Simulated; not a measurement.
# Fe2C2O6, PBE +U: a self-consistent calculation at fixed positions

Program: an electronic-structure code (development build), plane waves with its own PAW datasets. The cell matches entry 9016410 of the Crystallography Open Database, at 1.021 times its volume per atom.

## Input

Lengths are in Å, energies in eV and positions fractional. Keys for the starting density, mixing and convergence are left out.

```yaml
crystal:
  lattice:
    - [2.26552719, 1.30800464, 4.44714931]
    - [-2.26552719, 1.30800464, 4.44714931]
    - [0.0, -2.61600928, 4.44714931]
  atoms:
    - { symbol: Fe, position: [0.0, 0.0, 0.0], spin: 4.0 }
    - { symbol: Fe, position: [0.5, 0.5, 0.5], spin: 4.0 }
    - { symbol: C, position: [0.25, 0.25, 0.25] }
    - { symbol: C, position: [0.75, 0.75, 0.75] }
    - { symbol: O, position: [0.53, 0.97, 0.25] }
    - { symbol: O, position: [0.25, 0.53, 0.97] }
    - { symbol: O, position: [0.97, 0.25, 0.53] }
    - { symbol: O, position: [0.47, 0.03, 0.75] }
    - { symbol: O, position: [0.75, 0.47, 0.03] }
    - { symbol: O, position: [0.03, 0.75, 0.47] }
kpoints:
  mp_grid: { grid: [5, 5, 5], shift: [0.0, 0.0, 0.0] }
magnetization:
  spin_polarized: true
scf:
  occupations: { method: cold, width: 0.1611 }
hamiltonian:
  pseudopotentials: { kind: paw }
  xc: pbe
  hubbard:
    projectors: all-electron-ortho-atomic
    sites: [{ species: Fe, l: d, u: 4.27, j: 0.61 }]
basis:
  ecutwfc: 420
```

## Result

- Free energy: -12860.6220 eV per cell, -1286.0622 eV per atom (its zero depends on the PAW datasets)
- Energy extrapolated to zero smearing: -12860.6220 eV per cell
- Valence electrons: 76
- k-points at the start of the run: 63 (the crystal's symmetry wasn't imposed)
- Spin: collinear
- Total spin moment of the cell: about 0.0 μB

Electrons near each atom are the smooth valence density's integral over a sphere (radii in Å: Fe 1.40, C 1.06, O 0.95). The spheres may overlap, only waves up to 11 Å⁻¹ are summed, and the values aren't ionic charges. The spin moments are the program's own, from other spheres that don't overlap.

| Atom | Electrons | Spin moment, μB |
|---|---|---|
| Fe 1 | 16.28 | 0.00 |
| Fe 2 | 16.28 | 0.00 |
| C 3 | 6.20 | 0.01 |
| C 4 | 6.20 | 0.01 |
| O 5 | 6.08 | 0.02 |
| O 6 | 6.08 | -0.01 |
| O 7 | 6.08 | -0.01 |
| O 8 | 6.08 | 0.02 |
| O 9 | 6.08 | -0.01 |
| O 10 | 6.08 | -0.01 |

Long-wave Fourier components of the smooth valence density, as its integral over the cell times exp(-iG·r), in electrons:

| h k l | d, Å | Re | Im |
|---|---|---|---|
| 1 1 0 | 3.382 | 13.7 | 0.00 |
| 0 1 1 | 3.382 | 13.7 | 0.00 |
| 1 0 1 | 3.382 | 13.7 | 0.00 |
| 1 1 2 | 2.541 | 28.8 | 0.00 |
| 1 2 1 | 2.541 | 28.8 | 0.00 |
| 2 1 1 | 2.541 | 28.8 | 0.00 |
| 1 0 -1 | 2.265 | 12.4 | 0.00 |
| 0 1 -1 | 2.265 | 12.4 | 0.00 |
| 1 -1 0 | 2.265 | 12.3 | 0.00 |
| 2 2 2 | 2.224 | -4.94 | 0.00 |
| 1 2 2 | 2.207 | 0.05 | 0.00 |
| 2 1 2 | 2.207 | -0.05 | 0.00 |
| 1 2 0 | 2.019 | -14.4 | 0.00 |
| 2 1 0 | 2.019 | 14.4 | 0.00 |

A later search on this cell and these settings reached a state 1.1 meV per atom lower, so the state above isn't the ground state.
